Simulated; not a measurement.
# Rh4Be4, PBEsol: a self-consistent calculation at fixed positions

Program: an electronic-structure code (development build), plane waves with its own PAW datasets. The cell is a known structure type with other elements put in, at an estimated volume. It was generated, and needn't be a real material.

## Input

Lengths are in Å, energies in eV and positions fractional. Keys for the starting density, mixing and convergence are left out.

```yaml
crystal:
  lattice:
    - [4.29326902, 0.0, 0.0]
    - [0.0, 4.29326902, 0.0]
    - [0.0, 0.0, 4.29326902]
  atoms:
    - { symbol: Rh, position: [0.15, 0.15, 0.15], spin: 1, spin_axis: [-0.77285, -0.13842, -0.61931] }
    - { symbol: Rh, position: [0.35, 0.85, 0.65], spin: 1, spin_axis: [0.02105, 0.0135, -0.99969] }
    - { symbol: Rh, position: [0.65, 0.35, 0.85], spin: 1, spin_axis: [-0.00368, -0.76853, -0.63981] }
    - { symbol: Rh, position: [0.85, 0.65, 0.35], spin: 1, spin_axis: [-0.82038, 0.55067, -0.15405] }
    - { symbol: Be, position: [0.844, 0.844, 0.844] }
    - { symbol: Be, position: [0.656, 0.156, 0.344] }
    - { symbol: Be, position: [0.344, 0.656, 0.156] }
    - { symbol: Be, position: [0.156, 0.344, 0.656] }
kpoints:
  mp_grid: { grid: [4, 4, 4], shift: [0.5, 0.5, 0.5] }
magnetization:
  noncollinear: true
  spin_orbit: false
scf:
  occupations: { method: fermi_dirac }
hamiltonian:
  pseudopotentials: { kind: paw }
  xc: pbesol
basis:
  ecutwfc: 420
```

## Result

- Free energy: -25719.1025 eV per cell, -3214.8878 eV per atom (its zero depends on the PAW datasets)
- Energy extrapolated to zero smearing: -25719.0186 eV per cell
- Valence electrons: 76
- k-points at the start of the run: 64
- Spin: spinor wavefunctions, with every site's spin moment under 0.01 μB

Electrons near each atom are the smooth valence density's integral over a sphere (radii in Å: Rh 1.40, Be 1.31). The spheres may overlap, only waves up to 11 Å⁻¹ are summed, and the values aren't ionic charges.

| Atom | Electrons |
|---|---|
| Rh 1 | 16.85 |
| Rh 2 | 16.85 |
| Rh 3 | 16.85 |
| Rh 4 | 16.85 |
| Be 5 | 2.80 |
| Be 6 | 2.80 |
| Be 7 | 2.80 |
| Be 8 | 2.80 |

Long-wave Fourier components of the smooth valence density, as the integral over the cell of the density times exp(-iG·r), in electrons:

| h k l | d, Å | Re | Im |
|---|---|---|---|
| 0 1 1 | 3.036 | 0.00 | -19.4 |
| 0 1 -1 | 3.036 | 0.00 | -19.4 |
| 1 0 1 | 3.036 | 0.00 | -19.4 |
| 1 0 -1 | 3.036 | 0.00 | 19.4 |
| 1 1 0 | 3.036 | 0.00 | -19.4 |
| 1 -1 0 | 3.036 | 0.00 | -19.4 |
| 1 1 1 | 2.479 | 7.44 | 18.0 |
| 1 1 -1 | 2.479 | 7.44 | -18.0 |
| 1 -1 1 | 2.479 | 7.44 | -18.0 |
| 1 -1 -1 | 2.479 | 7.44 | 18.0 |
| 0 0 2 | 2.147 | -9.30 | 0.00 |
| 0 2 0 | 2.147 | -9.30 | 0.00 |
| 2 0 0 | 2.147 | -9.30 | 0.00 |
| 0 1 2 | 1.920 | 0.00 | -13.8 |

This state isn't known to be the ground state.
